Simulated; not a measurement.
# Sr2Cd4, a composed functional: a self-consistent calculation at fixed positions

Program: an electronic-structure code (development build), plane waves with its own PAW datasets. The cell is strained, with displaced atoms. It was generated, and needn't be a real material.

## Input

Lengths are in Å, energies in eV and positions fractional. Keys for the starting density, mixing and convergence are left out.

```yaml
crystal:
  lattice:
    - [-2.641568, 3.957468, 4.162521]
    - [5.205856, -0.038699, -0.009472]
    - [2.580152, 4.056989, -4.293496]
  atoms:
    - { symbol: Sr, position: [0.29563, 0.05517, 0.205126] }
    - { symbol: Sr, position: [0.704926, 0.951322, 0.804704] }
    - { symbol: Cd, position: [0.892499, 0.337226, 0.221935] }
    - { symbol: Cd, position: [0.293562, 0.328193, 0.594683] }
    - { symbol: Cd, position: [0.099275, 0.684294, 0.781589] }
    - { symbol: Cd, position: [0.723443, 0.672023, 0.38937] }
kpoints:
  mp_grid: { grid: [2, 3, 2], shift: [0, 0, 0] }
magnetization:
  spin_polarized: false
scf:
  occupations: { method: fermi_dirac }
hamiltonian:
  pseudopotentials: { kind: paw }
  xc:
    exchange: pbe
    correlation: pbe
    exx: { coeff: 0.222, omega: 0.327 }
basis:
  ecutwfc: 420
```

## Result

The hybrid ran on the mesh above. Its free energy and density were then corrected to a 3×4×3 mesh, by adding the change that a PBE run showed between the two meshes.

- Free energy: -40125.6551 eV per cell, -6687.6092 eV per atom (its zero depends on the PAW datasets)
- Valence electrons: 100
- k-points at the start of the run: 8
- Spin: not polarised

Electrons near each atom are the smooth valence density's integral over a sphere (radii in Å: Sr 1.40, Cd 1.40). The spheres may overlap, only waves up to 11 Å⁻¹ are summed, and the values aren't ionic charges.

| Atom | Electrons |
|---|---|
| Sr 1 | 7.99 |
| Sr 2 | 7.99 |
| Cd 3 | 18.76 |
| Cd 4 | 18.76 |
| Cd 5 | 18.76 |
| Cd 6 | 18.78 |

Long-wave Fourier components of the smooth valence density, as its integral over the cell times exp(-iG·r), in electrons:

| h k l | d, Å | Re | Im |
|---|---|---|---|
| 0 0 1 | 5.909 | -17.1 | -1.67 |
| 1 0 0 | 5.718 | 16.2 | 1.16 |
| 1 -1 -1 | 4.439 | -26.6 | 0.68 |
| 0 1 0 | 4.423 | -18.2 | 0.78 |
| 1 -1 0 | 4.395 | 2.56 | -4.43 |
| 0 1 1 | 4.335 | -1.74 | 3.93 |
| 1 0 -1 | 4.222 | -17.1 | 1.16 |
| 1 0 1 | 4.005 | 35.4 | 0.67 |
| 0 1 -1 | 3.067 | 22.7 | -0.94 |
| 1 -1 -2 | 3.057 | 23.9 | 2.53 |
| 2 -1 -1 | 3.023 | -21.3 | 2.55 |
| 1 -1 1 | 3.014 | -27.0 | 0.71 |
| 1 1 0 | 2.993 | -21.0 | 1.02 |
| 0 1 2 | 2.980 | -31.9 | -2.15 |

This state isn't known to be the ground state.
